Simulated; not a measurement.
# Hf2H2Te2, r2SCAN: a self-consistent calculation at fixed positions

Program: an electronic-structure code (development build), plane waves with its own PAW datasets. The cell is a known structure type with other elements put in, at an estimated volume. It was generated, and needn't be a real material.

## Input

Lengths are in Å, energies in eV and positions fractional. Keys for the starting density, mixing and convergence are left out.

```yaml
crystal:
  lattice:
    - [3.570083, 0.0, 0.0]
    - [0.0, 3.570083, 0.0]
    - [0.0, 0.0, 8.18267]
  atoms:
    - { symbol: Hf, position: [0.0, 0.5, 0.259] }
    - { symbol: Hf, position: [0.5, 0.0, 0.741] }
    - { symbol: H, position: [0.0, 0.0, 0.0] }
    - { symbol: H, position: [0.5, 0.5, 0.0] }
    - { symbol: Te, position: [0.0, 0.5, 0.615] }
    - { symbol: Te, position: [0.5, 0.0, 0.385] }
kpoints:
  mp_grid: { grid: [5, 5, 3], shift: [0.5, 0.5, 0.0] }
magnetization:
  spin_polarized: false
scf:
  occupations: { method: fermi_dirac }
  lower_state_search: "off"
hamiltonian:
  pseudopotentials: { kind: paw }
  xc: r2scan
basis:
  ecutwfc: 500
```

## Result

- Free energy: -45485.8741 eV per cell, -7580.9790 eV per atom (its zero depends on the PAW datasets)
- Energy extrapolated to zero smearing: -45485.7895 eV per cell
- Valence electrons: 86
- k-points at the start of the run: 12
- Spin: not polarised

Electrons near each atom are the smooth valence density's integral over a sphere (radii in Å: Hf 1.40, H 0.66, Te 1.40). The spheres may overlap, only waves up to 11 Å⁻¹ are summed, and the values aren't ionic charges.

| Atom | Electrons |
|---|---|
| Hf 1 | 24.10 |
| Hf 2 | 24.10 |
| H 3 | 0.52 |
| H 4 | 0.52 |
| Te 5 | 14.59 |
| Te 6 | 14.59 |

Long-wave Fourier components of the smooth valence density, as its integral over the cell times exp(-iG·r), in electrons:

| h k l | d, Å | Re | Im |
|---|---|---|---|
| 0 0 1 | 8.183 | -22.8 | 0.00 |
| 0 0 2 | 4.091 | -36.1 | 0.00 |
| 0 1 1 | 3.272 | 0.00 | 23.2 |
| 0 1 -1 | 3.272 | 0.00 | -23.2 |
| 1 0 1 | 3.272 | 0.00 | -23.2 |
| 1 0 -1 | 3.272 | 0.00 | 23.2 |
| 0 0 3 | 2.728 | 16.9 | 0.00 |
| 0 1 2 | 2.690 | 0.00 | 13.0 |
| 0 1 -2 | 2.690 | 0.00 | -13.0 |
| 1 0 2 | 2.690 | 0.00 | -13.0 |
| 1 0 -2 | 2.690 | 0.00 | 13.0 |
| 1 1 0 | 2.524 | -45.2 | 0.00 |
| 1 -1 0 | 2.524 | -45.2 | 0.00 |
| 1 1 1 | 2.412 | 14.2 | 0.00 |

This state isn't known to be the ground state.
